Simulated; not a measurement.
# Ca2H2Br2, a composed functional: a self-consistent calculation at fixed positions

Program: an electronic-structure code (development build), plane waves with its own PAW datasets. The cell is strained, with displaced atoms. It was generated, and needn't be a real material.

## Input

Lengths are in Å, energies in eV and positions fractional. Keys for the starting density, mixing and convergence are left out.

```yaml
crystal:
  lattice:
    - [3.891068, 0.010634, 0.010215]
    - [0.010634, 3.880946, 0.002359]
    - [0.020946, 0.004838, 8.012725]
  atoms:
    - { symbol: Ca, position: [0.076012, 0.512117, 0.162945] }
    - { symbol: Ca, position: [0.535027, 0.039043, 0.871698] }
    - { symbol: H, position: [0.973717, 0.090634, 0.030968] }
    - { symbol: H, position: [0.516699, 0.461233, 0.028152] }
    - { symbol: Br, position: [0.928633, 0.488539, 0.64676] }
    - { symbol: Br, position: [0.482044, 0.95736, 0.315234] }
kpoints:
  mp_grid: { grid: [3, 3, 2], shift: [0, 0, 0] }
magnetization:
  spin_polarized: false
scf:
  occupations: { method: fermi_dirac }
hamiltonian:
  pseudopotentials: { kind: paw }
  xc: { exchange: pbe, correlation: pbe, exx: { coeff: 0.05 } }
basis:
  ecutwfc: 420
```

## Result

The hybrid ran on the mesh above. Its free energy and density were then corrected to a 5×5×3 mesh, by adding the change that a PBE run showed between the two meshes.

- Free energy: -9240.0120 eV per cell, -1540.0020 eV per atom (its zero depends on the PAW datasets)
- Valence electrons: 36
- k-points at the start of the run: 10
- Spin: not polarised

Electrons near each atom are the smooth valence density's integral over a sphere (radii in Å: Ca 1.40, H 0.66, Br 1.40). The spheres may overlap, only waves up to 11 Å⁻¹ are summed, and the values aren't ionic charges.

| Atom | Electrons |
|---|---|
| Ca 1 | 8.57 |
| Ca 2 | 8.41 |
| H 3 | 0.69 |
| H 4 | 0.70 |
| Br 5 | 6.07 |
| Br 6 | 6.16 |

Long-wave Fourier components of the smooth valence density, as its integral over the cell times exp(-iG·r), in electrons:

| h k l | d, Å | Re | Im |
|---|---|---|---|
| 0 0 1 | 8.013 | 6.48 | -2.30 |
| 0 0 2 | 4.006 | -5.79 | -1.04 |
| 1 0 0 | 3.891 | -0.98 | -0.04 |
| 0 1 0 | 3.881 | -0.47 | -1.05 |
| 1 0 1 | 3.507 | -7.07 | -4.23 |
| 0 1 1 | 3.494 | 4.17 | 1.72 |
| 1 0 -1 | 3.493 | 3.27 | 2.00 |
| 0 1 -1 | 3.491 | -0.92 | -5.23 |
| 1 0 2 | 2.799 | -2.92 | -12.2 |
| 0 1 2 | 2.789 | 1.96 | 12.8 |
| 0 1 -2 | 2.786 | 0.39 | -15.1 |
| 1 0 -2 | 2.784 | 1.12 | 14.4 |
| 1 1 0 | 2.755 | -11.9 | 2.78 |
| 1 -1 0 | 2.740 | -13.2 | 1.65 |

This state isn't known to be the ground state.
